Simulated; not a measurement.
# Ho4S8Cu4, RPBE: a self-consistent calculation at fixed positions

Program: an electronic-structure code (development build), plane waves with its own PAW datasets. The cell is a known structure type with other elements put in, then strained and with its atoms displaced. It was generated, and needn't be a real material.

## Input

Lengths are in Å, energies in eV and positions fractional. Keys for the starting density, mixing and convergence are left out.

```yaml
crystal:
  lattice:
    - [6.287753, 7.6e-05, 0.004165]
    - [8.4e-05, 6.931367, 0.001385]
    - [-0.973254, 0.001291, 6.509868]
  atoms:
    - { symbol: Ho, position: [0.798467, 0.066689, 0.195705] }
    - { symbol: Ho, position: [0.193664, 0.537443, 0.326932] }
    - { symbol: Ho, position: [0.191145, 0.96, 0.819835] }
    - { symbol: Ho, position: [0.781548, 0.454952, 0.678055] }
    - { symbol: S, position: [0.419918, 0.636003, 0.734107] }
    - { symbol: S, position: [0.596923, 0.123597, 0.800458] }
    - { symbol: S, position: [0.585699, 0.391654, 0.266872] }
    - { symbol: S, position: [0.421416, 0.896884, 0.218394] }
    - { symbol: Cu, position: [0.402937, 0.158773, 0.436558] }
    - { symbol: Cu, position: [0.578453, 0.656498, 0.044584] }
    - { symbol: Cu, position: [0.580755, 0.84391, 0.559227] }
    - { symbol: Cu, position: [0.402233, 0.345199, 0.949982] }
    - { symbol: S, position: [0.092636, 0.209123, 0.513883] }
    - { symbol: S, position: [0.955273, 0.720672, 0.007748] }
    - { symbol: S, position: [0.931665, 0.76492, 0.495543] }
    - { symbol: S, position: [0.076445, 0.276178, 0.038483] }
kpoints:
  mp_grid: { grid: [3, 3, 3], shift: [0.0, 0.5, 0.5] }
magnetization:
  spin_polarized: false
scf:
  occupations: { method: fermi_dirac }
  lower_state_search: "off"
hamiltonian:
  pseudopotentials: { kind: paw }
  xc: rpbe
basis:
  ecutwfc: 420
```

## Result

- Free energy: -79097.2013 eV per cell, -4943.5751 eV per atom (its zero depends on the PAW datasets)
- Energy extrapolated to zero smearing: -79095.8657 eV per cell
- Valence electrons: 208
- k-points at the start of the run: 14
- Spin: not polarised

Electrons near each atom are the smooth valence density's integral over a sphere (radii in Å: Ho 1.40, S 1.32, Cu 1.40). The spheres may overlap, only waves up to 11 Å⁻¹ are summed, and the values aren't ionic charges.

| Atom | Electrons |
|---|---|
| Ho 1 | 19.02 |
| Ho 2 | 19.02 |
| Ho 3 | 19.00 |
| Ho 4 | 18.96 |
| S 5 | 5.67 |
| S 6 | 5.49 |
| S 7 | 5.57 |
| S 8 | 5.52 |
| Cu 9 | 18.91 |
| Cu 10 | 18.89 |
| Cu 11 | 18.80 |
| Cu 12 | 18.88 |
| S 13 | 5.59 |
| S 14 | 5.42 |
| S 15 | 5.45 |
| S 16 | 5.51 |

Long-wave Fourier components of the smooth valence density, as the integral over the cell of the density times exp(-iG·r), in electrons:

| h k l | d, Å | Re | Im |
|---|---|---|---|
| 0 1 0 | 6.931 | -0.87 | -3.63 |
| 0 0 1 | 6.511 | -0.17 | -1.61 |
| 1 0 0 | 6.219 | -36.7 | -3.14 |
| 1 0 -1 | 4.869 | -0.30 | 0.97 |
| 0 1 1 | 4.746 | -14.5 | -0.47 |
| 0 1 -1 | 4.745 | -2.83 | -0.66 |
| 1 1 0 | 4.629 | -10.4 | -2.50 |
| 1 -1 0 | 4.629 | 13.6 | 0.06 |
| 1 0 1 | 4.199 | -2.65 | -3.40 |
| 1 -1 -1 | 3.985 | -8.88 | -3.37 |
| 1 1 -1 | 3.984 | -8.24 | -2.45 |
| 1 1 1 | 3.592 | 72.0 | 2.71 |
| 1 -1 1 | 3.591 | 67.9 | 4.79 |
| 0 2 0 | 3.466 | 13.6 | -3.66 |

This state isn't known to be the ground state. Spin polarisation was switched off, and a magnetic state may lie much lower.
